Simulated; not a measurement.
# Mg2Sb2Sr, r2SCAN: a self-consistent calculation at fixed positions

Program: an electronic-structure code (development build), plane waves with its own PAW datasets. The cell is disordered. It was generated, and needn't be a real material.

## Input

Lengths are in Å, energies in eV and positions fractional. Keys for the starting density, mixing and convergence are left out.

```yaml
crystal:
  lattice:
    - [4.925468, -0.39345, -0.551781]
    - [-0.775253, 6.00174, 0.77435]
    - [-0.151793, 1.126788, 5.998135]
  atoms:
    - { symbol: Mg, position: [0.955403, 0.431865, 0.898425] }
    - { symbol: Mg, position: [0.126157, 0.681636, 0.396782] }
    - { symbol: Sb, position: [0.721803, 0.028315, 0.316789] }
    - { symbol: Sb, position: [0.543908, 0.612273, 0.104467] }
    - { symbol: Sr, position: [0.334648, 0.137972, 0.685697] }
kpoints:
  mp_grid: { grid: [4, 3, 3], shift: [0.5, 0.0, 0.5] }
magnetization:
  spin_polarized: false
scf:
  occupations: { method: fermi_dirac }
  lower_state_search: "off"
hamiltonian:
  pseudopotentials: { kind: paw }
  xc: r2scan
basis:
  ecutwfc: 500
```

## Result

- Free energy: -20407.6428 eV per cell, -4081.5286 eV per atom (its zero depends on the PAW datasets)
- Energy extrapolated to zero smearing: -20407.6230 eV per cell
- Valence electrons: 60
- k-points at the start of the run: 18
- Spin: not polarised

Electrons near each atom are the smooth valence density's integral over a sphere (radii in Å: Mg 1.40, Sb 1.40, Sr 1.40). The spheres may overlap, only waves up to 11 Å⁻¹ are summed, and the values aren't ionic charges.

| Atom | Electrons |
|---|---|
| Mg 1 | 8.78 |
| Mg 2 | 8.72 |
| Sb 3 | 13.05 |
| Sb 4 | 13.07 |
| Sr 5 | 7.95 |

Long-wave Fourier components of the smooth valence density, as the integral over the cell of the density times exp(-iG·r), in electrons:

| h k l | d, Å | Re | Im |
|---|---|---|---|
| 0 0 1 | 5.783 | 1.90 | -12.5 |
| 0 1 0 | 5.704 | -3.93 | 4.54 |
| 1 0 0 | 4.834 | -3.19 | 5.51 |
| 0 1 1 | 4.810 | -2.88 | -3.35 |
| 1 -1 0 | 4.073 | -7.20 | 7.70 |
| 1 0 -1 | 3.879 | -16.0 | -0.27 |
| 1 -1 -1 | 3.877 | -6.48 | 5.76 |
| 0 1 -1 | 3.579 | -26.8 | 3.02 |
| 1 0 1 | 3.559 | 6.22 | 12.2 |
| 1 1 0 | 3.394 | -2.78 | 2.83 |
| 1 1 1 | 3.079 | 10.7 | -30.6 |
| 1 -1 1 | 2.964 | 18.0 | 3.03 |
| 0 1 2 | 2.942 | -11.2 | 7.63 |
| 0 2 1 | 2.911 | -5.08 | 1.00 |

This state isn't known to be the ground state.
